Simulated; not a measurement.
# C2PtRb2, a composed functional: a self-consistent calculation at fixed positions

Program: an electronic-structure code (development build), plane waves with its own PAW datasets. The cell is strained, with displaced atoms. It was generated, and needn't be a real material.

## Input

Lengths are in Å, energies in eV and positions fractional. Keys for the starting density, mixing and convergence are left out.

```yaml
crystal:
  lattice:
    - [5.356457, -0.019947, 0.066282]
    - [-2.695504, 4.777776, -0.090933]
    - [0.064501, -0.064939, 5.367467]
  atoms:
    - { symbol: C, position: [0.002992, 0.002164, 0.373314] }
    - { symbol: C, position: [0.995331, 0.01036, 0.611482] }
    - { symbol: Pt, position: [0.998698, 0.0118, 0.008428] }
    - { symbol: Rb, position: [0.336283, 0.678928, 0.270607] }
    - { symbol: Rb, position: [0.661424, 0.332356, 0.723439] }
kpoints:
  mp_grid: { grid: [2, 2, 2], shift: [0, 0, 0] }
magnetization:
  spin_polarized: false
scf:
  occupations: { method: fermi_dirac }
hamiltonian:
  pseudopotentials: { kind: paw }
  xc:
    exchange: pbe
    correlation: pbe
    exx: { coeff: 0.234, omega: 0.21 }
basis:
  ecutwfc: 420
```

## Result

The hybrid ran on the mesh above. Its free energy and density were then corrected to a 4×4×4 mesh, by adding the change that a PBE run showed between the two meshes.

- Free energy: -19566.5922 eV per cell, -3913.3184 eV per atom (its zero depends on the PAW datasets)
- Valence electrons: 44
- k-points at the start of the run: 8
- Spin: not polarised

Electrons near each atom are the smooth valence density's integral over a sphere (radii in Å: C 1.06, Pt 1.40, Rb 1.40). The spheres may overlap, only waves up to 11 Å⁻¹ are summed, and the values aren't ionic charges.

| Atom | Electrons |
|---|---|
| C 1 | 4.30 |
| C 2 | 4.19 |
| Pt 3 | 17.20 |
| Rb 4 | 7.47 |
| Rb 5 | 7.47 |

Long-wave Fourier components of the smooth valence density, as its integral over the cell times exp(-iG·r), in electrons:

| h k l | d, Å | Re | Im |
|---|---|---|---|
| 0 0 1 | 5.365 | 8.35 | -1.09 |
| 0 1 0 | 4.767 | 15.5 | -1.15 |
| 1 -1 0 | 4.683 | 14.8 | 1.23 |
| 1 0 0 | 4.655 | 14.7 | 0.11 |
| 0 1 -1 | 3.607 | 0.19 | 0.54 |
| 1 -1 1 | 3.587 | 17.8 | 0.56 |
| 1 0 1 | 3.533 | 0.62 | -0.97 |
| 0 1 1 | 3.522 | 17.9 | -1.77 |
| 1 0 -1 | 3.500 | 17.7 | 0.82 |
| 1 -1 -1 | 3.472 | 0.75 | 1.48 |
| 1 -2 0 | 2.741 | 21.1 | 2.45 |
| 1 1 0 | 2.725 | 21.1 | -0.99 |
| 0 0 2 | 2.683 | 3.31 | -1.31 |
| 2 -1 0 | 2.678 | 20.5 | 1.42 |

This state isn't known to be the ground state.
